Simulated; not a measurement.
# KCrF6Cs2, r2SCAN: a self-consistent calculation at fixed positions

Program: an electronic-structure code (development build), plane waves with its own PAW datasets. The cell is strained, with displaced atoms. It was generated, and needn't be a real material.

## Input

Lengths are in Å, energies in eV and positions fractional. Keys for the starting density, mixing and convergence are left out.

```yaml
crystal:
  lattice:
    - [0.03891, 4.356682, 4.480736]
    - [4.40136, 0.048036, 4.47161]
    - [4.425417, 4.371612, 0.023979]
  atoms:
    - { symbol: K, position: [0.491676, 0.491863, 0.505093] }
    - { symbol: Cr, position: [0.005978, 0.966408, 0.01772] }
    - { symbol: F, position: [0.784857, 0.230896, 0.211486] }
    - { symbol: F, position: [0.207499, 0.792672, 0.226025] }
    - { symbol: F, position: [0.223016, 0.768648, 0.770843] }
    - { symbol: F, position: [0.794847, 0.212096, 0.788516] }
    - { symbol: F, position: [0.183271, 0.222931, 0.808731] }
    - { symbol: F, position: [0.806189, 0.770256, 0.221938] }
    - { symbol: Cs, position: [0.249598, 0.248353, 0.255086] }
    - { symbol: Cs, position: [0.744296, 0.746933, 0.762526] }
kpoints:
  mp_grid: { grid: [4, 4, 4], shift: [0.0, 0.0, 0.0] }
magnetization:
  spin_polarized: false
scf:
  occupations: { method: fermi_dirac }
  lower_state_search: "off"
hamiltonian:
  pseudopotentials: { kind: paw }
  xc: r2scan
basis:
  ecutwfc: 500
```

## Result

- Free energy: -21166.2453 eV per cell, -2116.6245 eV per atom (its zero depends on the PAW datasets)
- Energy extrapolated to zero smearing: -21166.0480 eV per cell
- Valence electrons: 83
- k-points at the start of the run: 36
- Spin: not polarised

Electrons near each atom are the smooth valence density's integral over a sphere (radii in Å: K 1.40, Cr 1.40, F 0.96, Cs 1.40). The spheres may overlap, only waves up to 11 Å⁻¹ are summed, and the values aren't ionic charges.

| Atom | Electrons |
|---|---|
| K 1 | 7.94 |
| Cr 2 | 14.68 |
| F 3 | 6.74 |
| F 4 | 6.79 |
| F 5 | 6.75 |
| F 6 | 6.75 |
| F 7 | 6.75 |
| F 8 | 6.80 |
| Cs 9 | 6.70 |
| Cs 10 | 6.70 |

Long-wave Fourier components of the smooth valence density, as its integral over the cell times exp(-iG·r), in electrons:

| h k l | d, Å | Re | Im |
|---|---|---|---|
| 1 1 1 | 5.122 | 12.3 | -0.11 |
| 0 0 1 | 5.085 | 13.3 | -1.33 |
| 1 0 0 | 5.061 | 15.4 | -0.72 |
| 0 1 0 | 5.047 | 11.1 | 1.95 |
| 1 1 0 | 4.464 | 21.7 | 1.06 |
| 0 1 1 | 4.394 | 20.3 | -0.76 |
| 1 0 1 | 4.340 | 21.3 | -0.93 |
| 1 2 1 | 3.136 | 10.7 | 2.06 |
| 1 0 -1 | 3.126 | 13.0 | 1.73 |
| 2 1 1 | 3.123 | 13.5 | 1.78 |
| 1 1 2 | 3.110 | 11.2 | -2.07 |
| 0 1 -1 | 3.100 | 11.4 | 1.72 |
| 1 -1 0 | 3.066 | 11.0 | -1.92 |
| 2 2 1 | 2.693 | -0.85 | 0.94 |

This state isn't known to be the ground state.
